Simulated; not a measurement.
# Ag2Fe4O4, a composed functional: a self-consistent calculation at fixed positions

Program: an electronic-structure code (development build), plane waves with its own PAW datasets. The cell is a known structure type with other elements put in, then strained and with its atoms displaced. It was generated, and needn't be a real material.

## Input

Lengths are in Å, energies in eV and positions fractional. Keys for the starting density, mixing and convergence are left out.

```yaml
crystal:
  lattice:
    - [0.192356, 5.781596, 0.136111]
    - [5.304907, 0.175606, 0.111575]
    - [2.658119, 2.8778, -3.775272]
  atoms:
    - { symbol: Ag, position: [0.368956, 0.123321, 0.78086] }
    - { symbol: Ag, position: [0.646706, 0.880625, 0.210857] }
    - { symbol: Fe, position: [0.488271, 0.504832, 0.008516] }
    - { symbol: Fe, position: [0.999744, 0.487519, 0.00761] }
    - { symbol: O, position: [0.828603, 0.291551, 0.409815] }
    - { symbol: O, position: [0.271484, 0.29744, 0.39726] }
    - { symbol: O, position: [0.173028, 0.701115, 0.586578] }
    - { symbol: O, position: [0.752739, 0.703432, 0.579623] }
    - { symbol: Fe, position: [0.004515, 0.013275, 0.490618] }
    - { symbol: Fe, position: [0.016902, 0.507539, 0.486611] }
kpoints:
  mp_grid: { grid: [4, 4, 5], shift: [0.0, 0.5, 0.0] }
magnetization:
  spin_polarized: false
scf:
  occupations: { method: fermi_dirac }
  lower_state_search: "off"
hamiltonian:
  pseudopotentials: { kind: paw }
  xc: { exchange: { rpw86: 0.27, rpbe: 0.73 }, correlation: lda }
basis:
  ecutwfc: 420
```

## Result

- Free energy: -35701.8472 eV per cell, -3570.1847 eV per atom (its zero depends on the PAW datasets)
- Energy extrapolated to zero smearing: -35701.6413 eV per cell
- Valence electrons: 126
- k-points at the start of the run: 40
- Spin: not polarised

Electrons near each atom are the smooth valence density's integral over a sphere (radii in Å: Ag 1.40, Fe 1.40, O 0.95). The spheres may overlap, only waves up to 11 Å⁻¹ are summed, and the values aren't ionic charges.

| Atom | Electrons |
|---|---|
| Ag 1 | 18.04 |
| Ag 2 | 18.03 |
| Fe 3 | 17.63 |
| Fe 4 | 17.74 |
| O 5 | 6.06 |
| O 6 | 6.09 |
| O 7 | 5.95 |
| O 8 | 5.90 |
| Fe 9 | 16.93 |
| Fe 10 | 17.18 |

Long-wave Fourier components of the smooth valence density, as its integral over the cell times exp(-iG·r), in electrons:

| h k l | d, Å | Re | Im |
|---|---|---|---|
| 1 0 0 | 4.743 | 11.4 | -1.83 |
| 1 0 1 | 4.533 | -12.6 | -1.46 |
| 0 1 0 | 4.465 | -10.4 | -1.44 |
| 0 1 1 | 4.294 | -6.64 | 1.56 |
| 1 1 1 | 4.031 | -3.31 | -1.01 |
| 0 0 1 | 3.893 | -10.1 | -3.68 |
| 1 -1 0 | 3.780 | 1.75 | 3.28 |
| 1 1 0 | 2.896 | -26.2 | 2.30 |
| 2 0 1 | 2.884 | -8.99 | 3.13 |
| 1 1 2 | 2.714 | 24.1 | -0.90 |
| 1 -1 -1 | 2.713 | -24.4 | 2.86 |
| 1 -1 1 | 2.710 | 25.2 | 0.59 |
| 0 2 1 | 2.646 | 38.6 | 2.25 |
| 2 1 1 | 2.518 | -39.5 | -0.89 |

This state isn't known to be the ground state.
